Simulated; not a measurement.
# CaSn3, PBE: a self-consistent calculation at fixed positions

Program: an electronic-structure code (development build), plane waves with its own PAW datasets. The cell is strained, with displaced atoms. It was generated, and needn't be a real material.

## Input

Lengths are in Å, energies in eV and positions fractional. Keys for the starting density, mixing and convergence are left out.

```yaml
crystal:
  lattice:
    - [4.647186, 0.022806, 0.037505]
    - [0.022806, 4.650868, -0.019859]
    - [0.037505, -0.019859, 4.871601]
  atoms:
    - { symbol: Ca, position: [0.985405, 0.040283, 0.967212] }
    - { symbol: Sn, position: [0.011441, 0.52428, 0.458024] }
    - { symbol: Sn, position: [0.495762, 0.997296, 0.560617] }
    - { symbol: Sn, position: [0.468273, 0.530061, 0.982432] }
kpoints:
  mp_grid: { grid: [4, 4, 4], shift: [0.5, 0.5, 0.0] }
magnetization:
  spin_polarized: false
scf:
  occupations: { method: fermi_dirac }
  lower_state_search: "off"
hamiltonian:
  pseudopotentials: { kind: paw }
  xc: pbe
basis:
  ecutwfc: 420
```

## Result

- Free energy: -19890.6939 eV per cell, -4972.6735 eV per atom (its zero depends on the PAW datasets)
- Energy extrapolated to zero smearing: -19890.6650 eV per cell
- Valence electrons: 52
- k-points at the start of the run: 32
- Spin: not polarised

Electrons near each atom are the smooth valence density's integral over a sphere (radii in Å: Ca 1.40, Sn 1.40). The spheres may overlap, only waves up to 11 Å⁻¹ are summed, and the values aren't ionic charges.

| Atom | Electrons |
|---|---|
| Ca 1 | 8.53 |
| Sn 2 | 12.20 |
| Sn 3 | 12.25 |
| Sn 4 | 12.24 |

Long-wave Fourier components of the smooth valence density, as its integral over the cell times exp(-iG·r), in electrons:

| h k l | d, Å | Re | Im |
|---|---|---|---|
| 0 0 1 | 4.871 | -2.48 | 4.03 |
| 0 1 0 | 4.651 | -3.29 | 1.98 |
| 1 0 0 | 4.647 | -3.21 | -2.52 |
| 1 0 1 | 3.389 | -3.12 | -5.75 |
| 0 1 -1 | 3.378 | -3.20 | -7.18 |
| 0 1 1 | 3.350 | -2.33 | 4.59 |
| 1 0 -1 | 3.336 | -3.08 | 4.93 |
| 1 1 0 | 3.304 | -2.66 | 0.69 |
| 1 -1 0 | 3.271 | -3.77 | 4.53 |
| 1 1 1 | 2.741 | 27.1 | -1.05 |
| 1 -1 1 | 2.737 | 24.9 | 6.08 |
| 1 1 -1 | 2.727 | 25.5 | -3.01 |
| 1 -1 -1 | 2.694 | 26.1 | 4.18 |
| 0 0 2 | 2.436 | 21.2 | 2.08 |

This state isn't known to be the ground state.
